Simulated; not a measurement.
# Ga7CH8Ge8Ca8, r2SCAN: a self-consistent calculation at fixed positions

Program: an electronic-structure code (development build), plane waves with its own PAW datasets. The cell is a crystal's, with a point defect. It was generated, and needn't be a real material. It carries a charge of +1 e.

## Input

Lengths are in Å, energies in eV and positions fractional. Keys for the starting density, mixing and convergence are left out.

```yaml
crystal:
  lattice:
    - [6.297404, 3.690745, 0.064403]
    - [-4.038304, 7.104422, -0.059902]
    - [-1.910054, 3.535221, 10.075476]
  atoms:
    - { symbol: Ga, position: [0.323471, 0.356567, 0.284899] }
    - { symbol: Ga, position: [0.352839, 0.854713, 0.285246] }
    - { symbol: Ga, position: [0.830593, 0.609334, 0.280097] }
    - { symbol: C, position: [0.831375, 0.337624, 0.791407] }
    - { symbol: Ga, position: [0.824455, 0.109512, 0.284116] }
    - { symbol: Ga, position: [0.844836, 0.861994, 0.787206] }
    - { symbol: Ga, position: [0.329738, 0.599809, 0.789418] }
    - { symbol: Ga, position: [0.343549, 0.104772, 0.793545] }
    - { symbol: H, position: [0.835879, 0.500884, 0.460824] }
    - { symbol: H, position: [0.834011, 0.025541, 0.453552] }
    - { symbol: H, position: [0.32566, 0.517546, 0.956109] }
    - { symbol: H, position: [0.333477, 0.274153, 0.463602] }
    - { symbol: H, position: [0.334633, 0.025564, 0.960331] }
    - { symbol: H, position: [0.356254, 0.772937, 0.467368] }
    - { symbol: H, position: [0.831744, 0.266105, 0.965156] }
    - { symbol: H, position: [0.821091, 0.761123, 0.975043] }
    - { symbol: Ge, position: [0.668828, 0.895508, 0.211035] }
    - { symbol: Ge, position: [0.670051, 0.396027, 0.218351] }
    - { symbol: Ge, position: [0.158838, 0.136639, 0.224372] }
    - { symbol: Ge, position: [0.171788, 0.902834, 0.704522] }
    - { symbol: Ge, position: [0.16782, 0.653059, 0.21737] }
    - { symbol: Ge, position: [0.165735, 0.391131, 0.71624] }
    - { symbol: Ge, position: [0.651287, 0.162977, 0.704111] }
    - { symbol: Ge, position: [0.655001, 0.633966, 0.709611] }
    - { symbol: Ca, position: [0.984253, 0.017063, 0.987353] }
    - { symbol: Ca, position: [0.982632, 0.499502, 0.002752] }
    - { symbol: Ca, position: [0.496284, 0.994279, 0.498042] }
    - { symbol: Ca, position: [0.483418, 0.754505, 0.993275] }
    - { symbol: Ca, position: [0.492167, 0.50727, 0.504375] }
    - { symbol: Ca, position: [0.49858, 0.239005, 0.002763] }
    - { symbol: Ca, position: [0.006087, 0.742396, 0.518044] }
    - { symbol: Ca, position: [0.015522, 0.261361, 0.500444] }
kpoints:
  mp_grid: { grid: [3, 3, 2], shift: [0.0, 0.0, 0.0] }
magnetization:
  spin_polarized: false
scf:
  occupations: { method: fermi_dirac }
  lower_state_search: "off"
hamiltonian:
  pseudopotentials: { kind: paw }
  xc: r2scan
total_charge: 1
basis:
  ecutwfc: 500
```

## Result

- Free energy: -75925.4590 eV per cell, -2372.6706 eV per atom (its zero depends on the PAW datasets)
- Energy extrapolated to zero smearing: -75925.4052 eV per cell
- Valence electrons: 294
- k-points at the start of the run: 10
- Spin: not polarised

Electrons near each atom are the smooth valence density's integral over a sphere (radii in Å: Ga 1.40, C 1.06, H 0.66, Ge 1.40, Ca 1.40). The spheres may overlap, only waves up to 11 Å⁻¹ are summed, and the values aren't ionic charges.

| Atom | Electrons |
|---|---|
| Ga 1 | 12.16 |
| Ga 2 | 12.18 |
| Ga 3 | 12.18 |
| C 4 | 3.16 |
| Ga 5 | 12.24 |
| Ga 6 | 12.02 |
| Ga 7 | 12.27 |
| Ga 8 | 12.30 |
| H 9 | 0.66 |
| H 10 | 0.67 |
| H 11 | 0.68 |
| H 12 | 0.67 |
| H 13 | 0.69 |
| H 14 | 0.68 |
| H 15 | 0.61 |
| H 16 | 0.64 |
| Ge 17 | 13.10 |
| Ge 18 | 13.06 |
| Ge 19 | 13.02 |
| Ge 20 | 13.02 |
| Ge 21 | 13.03 |
| Ge 22 | 12.92 |
| Ge 23 | 12.88 |
| Ge 24 | 12.83 |
| Ca 25 | 8.33 |
| Ca 26 | 8.33 |
| Ca 27 | 8.39 |
| Ca 28 | 8.35 |
| Ca 29 | 8.39 |
| Ca 30 | 8.35 |
| Ca 31 | 8.30 |
| Ca 32 | 8.37 |

Long-wave Fourier components of the smooth valence density, as the integral over the cell of the density times exp(-iG·r), in electrons:

| h k l | d, Å | Re | Im |
|---|---|---|---|
| 0 0 1 | 10.104 | -3.14 | -7.74 |
| 0 1 0 | 7.613 | 4.96 | 4.14 |
| 0 1 1 | 7.537 | -1.42 | 4.54 |
| 1 0 0 | 7.298 | -6.77 | -8.33 |
| 1 0 1 | 5.966 | 9.69 | -2.80 |
| 1 0 -1 | 5.867 | -9.83 | 5.59 |
| 1 1 1 | 5.293 | -9.35 | 3.12 |
| 1 1 0 | 5.284 | -2.26 | 4.70 |
| 1 -1 0 | 5.253 | 4.67 | 1.80 |
| 0 1 -1 | 5.234 | 6.53 | -2.23 |
| 1 -1 -1 | 5.194 | -2.01 | -8.27 |
| 0 1 2 | 5.161 | -3.00 | -0.30 |
| 0 0 2 | 5.052 | -91.9 | -4.44 |
| 1 -1 1 | 4.263 | 3.38 | 9.57 |

This state isn't known to be the ground state.
